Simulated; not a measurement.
# Gd2SmO4, PBE: a self-consistent calculation at fixed positions

Program: an electronic-structure code (development build), plane waves with its own PAW datasets. The cell is a known structure type with other elements put in, at an estimated volume. It was generated, and needn't be a real material.

## Input

Lengths are in Å, energies in eV and positions fractional. Keys for the starting density, mixing and convergence are left out.

```yaml
crystal:
  lattice:
    - [0.0, 4.08777085, 0.0]
    - [4.08777085, 0.0, 0.0]
    - [2.04388592, 2.04388592, -6.19996162]
  atoms:
    - { symbol: Gd, position: [0.35, 0.35, 0.3], spin: 7.0 }
    - { symbol: Gd, position: [0.65, 0.65, 0.7], spin: 7.0 }
    - { symbol: Sm, position: [0.0, 0.0, 0.0], spin: -5.0 }
    - { symbol: O, position: [0.75, 0.25, 0.5] }
    - { symbol: O, position: [0.25, 0.75, 0.5] }
    - { symbol: O, position: [0.5, 0.0, 0.0] }
    - { symbol: O, position: [0.0, 0.5, 0.0] }
kpoints:
  mp_grid: { grid: [5, 5, 3], shift: [0.5, 0.5, 0.5] }
magnetization:
  spin_polarized: true
scf:
  occupations: { method: fermi_dirac }
  lower_state_search: "off"
hamiltonian:
  pseudopotentials: { kind: paw }
  xc: pbe
basis:
  ecutwfc: 420
```

## Result

- Free energy: -29187.5441 eV per cell, -4169.6492 eV per atom (its zero depends on the PAW datasets)
- Energy extrapolated to zero smearing: -29187.4322 eV per cell
- Valence electrons: 76
- k-points at the start of the run: 24
- Spin: collinear
- Total spin moment of the cell: about 8.0 μB

Electrons near each atom are the smooth valence density's integral over a sphere (radii in Å: Gd 1.40, Sm 1.40, O 0.95). The spheres may overlap, only waves up to 11 Å⁻¹ are summed, and the values aren't ionic charges. The spin moments are the program's own, from other spheres that don't overlap.

| Atom | Electrons | Spin moment, μB |
|---|---|---|
| Gd 1 | 15.74 | 6.64 |
| Gd 2 | 15.74 | 6.64 |
| Sm 3 | 14.63 | -4.88 |
| O 4 | 5.65 | -0.02 |
| O 5 | 5.65 | -0.02 |
| O 6 | 5.81 | 0.07 |
| O 7 | 5.81 | 0.07 |

Long-wave Fourier components of the smooth valence density, as its integral over the cell times exp(-iG·r), in electrons:

| h k l | d, Å | Re | Im |
|---|---|---|---|
| 0 0 1 | 6.200 | 3.91 | 0.00 |
| 0 1 0 | 3.882 | -3.94 | 0.00 |
| 0 1 1 | 3.882 | -3.94 | 0.00 |
| 1 0 0 | 3.882 | -3.94 | 0.00 |
| 1 0 1 | 3.882 | -3.94 | 0.00 |
| 0 0 2 | 3.100 | 10.4 | 0.00 |
| 0 1 2 | 2.906 | 28.0 | 0.00 |
| 1 0 2 | 2.906 | 28.0 | 0.00 |
| 0 1 -1 | 2.906 | 28.0 | 0.00 |
| 1 0 -1 | 2.906 | 28.0 | 0.00 |
| 1 1 1 | 2.890 | 10.9 | 0.00 |
| 1 -1 0 | 2.890 | 10.9 | 0.00 |
| 1 1 0 | 2.620 | 1.93 | 0.00 |
| 1 1 2 | 2.620 | 1.93 | 0.00 |

This state isn't known to be the ground state. An open f shell has many self-consistent states, and a run often ends in a higher one.
